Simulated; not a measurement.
# Br12Cr4Cs4, PBE: a self-consistent calculation at fixed positions

Program: an electronic-structure code (development build), plane waves with its own PAW datasets. The cell is strained, with displaced atoms. It was generated, and needn't be a real material.

## Input

Lengths are in Å, energies in eV and positions fractional. Keys for the starting density, mixing and convergence are left out.

```yaml
crystal:
  lattice:
    - [3.683089, 6.408281, 0.020328]
    - [-3.655475, 6.412463, 6.35804]
    - [3.7042, -6.400344, 6.374213]
  atoms:
    - { symbol: Br, position: [0.141478, 0.96629, 0.252873] }
    - { symbol: Br, position: [0.125099, 0.508311, 0.776741] }
    - { symbol: Br, position: [0.313946, 0.335345, 0.450243] }
    - { symbol: Br, position: [0.349005, 0.793827, 0.98339] }
    - { symbol: Br, position: [0.180473, 0.238146, 0.042406] }
    - { symbol: Br, position: [0.149046, 0.722826, 0.51708] }
    - { symbol: Br, position: [0.846764, 0.538931, 0.21049] }
    - { symbol: Br, position: [0.863994, 0.042856, 0.739873] }
    - { symbol: Br, position: [0.609689, 0.23343, 0.047779] }
    - { symbol: Br, position: [0.715834, 0.698885, 0.572441] }
    - { symbol: Br, position: [0.880728, 0.302475, 0.455303] }
    - { symbol: Br, position: [0.833627, 0.812103, 0.989989] }
    - { symbol: Cr, position: [0.00843, 0.490533, 0.477398] }
    - { symbol: Cr, position: [0.988343, 0.983182, 0.000672] }
    - { symbol: Cr, position: [0.025889, 0.246578, 0.269436] }
    - { symbol: Cr, position: [0.984723, 0.774427, 0.761485] }
    - { symbol: Cs, position: [0.33821, 0.547896, 0.205042] }
    - { symbol: Cs, position: [0.329679, 0.004692, 0.710381] }
    - { symbol: Cs, position: [0.682987, 0.930546, 0.287329] }
    - { symbol: Cs, position: [0.70169, 0.462495, 0.797484] }
kpoints:
  mp_grid: { grid: [3, 2, 2], shift: [0.0, 0.0, 0.5] }
magnetization:
  spin_polarized: false
scf:
  occupations: { method: methfessel_paxton, width: 0.023 }
  lower_state_search: "off"
hamiltonian:
  pseudopotentials: { kind: paw }
  xc: pbe
basis:
  ecutwfc: 420
```

## Result

- Free energy: -69605.4955 eV per cell, -3480.2748 eV per atom (its zero depends on the PAW datasets)
- Energy extrapolated to zero smearing: -69605.4957 eV per cell
- Valence electrons: 176
- k-points at the start of the run: 6
- Spin: not polarised

Electrons near each atom are the smooth valence density's integral over a sphere (radii in Å: Br 1.40, Cr 1.40, Cs 1.40). The spheres may overlap, only waves up to 11 Å⁻¹ are summed, and the values aren't ionic charges.

| Atom | Electrons |
|---|---|
| Br 1 | 6.23 |
| Br 2 | 6.18 |
| Br 3 | 6.23 |
| Br 4 | 6.10 |
| Br 5 | 6.06 |
| Br 6 | 6.08 |
| Br 7 | 6.14 |
| Br 8 | 6.21 |
| Br 9 | 6.03 |
| Br 10 | 6.18 |
| Br 11 | 6.28 |
| Br 12 | 6.19 |
| Cr 13 | 13.51 |
| Cr 14 | 13.41 |
| Cr 15 | 13.18 |
| Cr 16 | 13.27 |
| Cs 17 | 6.70 |
| Cs 18 | 6.69 |
| Cs 19 | 6.70 |
| Cs 20 | 6.69 |

Long-wave Fourier components of the smooth valence density, as its integral over the cell times exp(-iG·r), in electrons:

| h k l | d, Å | Re | Im |
|---|---|---|---|
| 0 0 1 | 9.040 | 3.16 | -4.60 |
| 0 1 0 | 8.989 | -1.24 | 5.63 |
| 1 1 0 | 6.407 | -3.94 | 2.31 |
| 1 1 -1 | 6.407 | 45.4 | 1.25 |
| 1 0 0 | 6.385 | 54.9 | -0.86 |
| 0 1 -1 | 6.383 | 52.4 | -0.64 |
| 1 0 -1 | 6.377 | -0.03 | 1.91 |
| 0 1 1 | 6.366 | 2.39 | 7.55 |
| 1 1 1 | 4.526 | 6.59 | 8.78 |
| 1 1 -2 | 4.525 | -1.15 | 7.51 |
| 1 2 -1 | 4.523 | 0.14 | 4.46 |
| 1 0 1 | 4.521 | -10.4 | 1.91 |
| 1 2 0 | 4.520 | 0.34 | 6.23 |
| 0 0 2 | 4.520 | -3.44 | 3.41 |

This state isn't known to be the ground state.
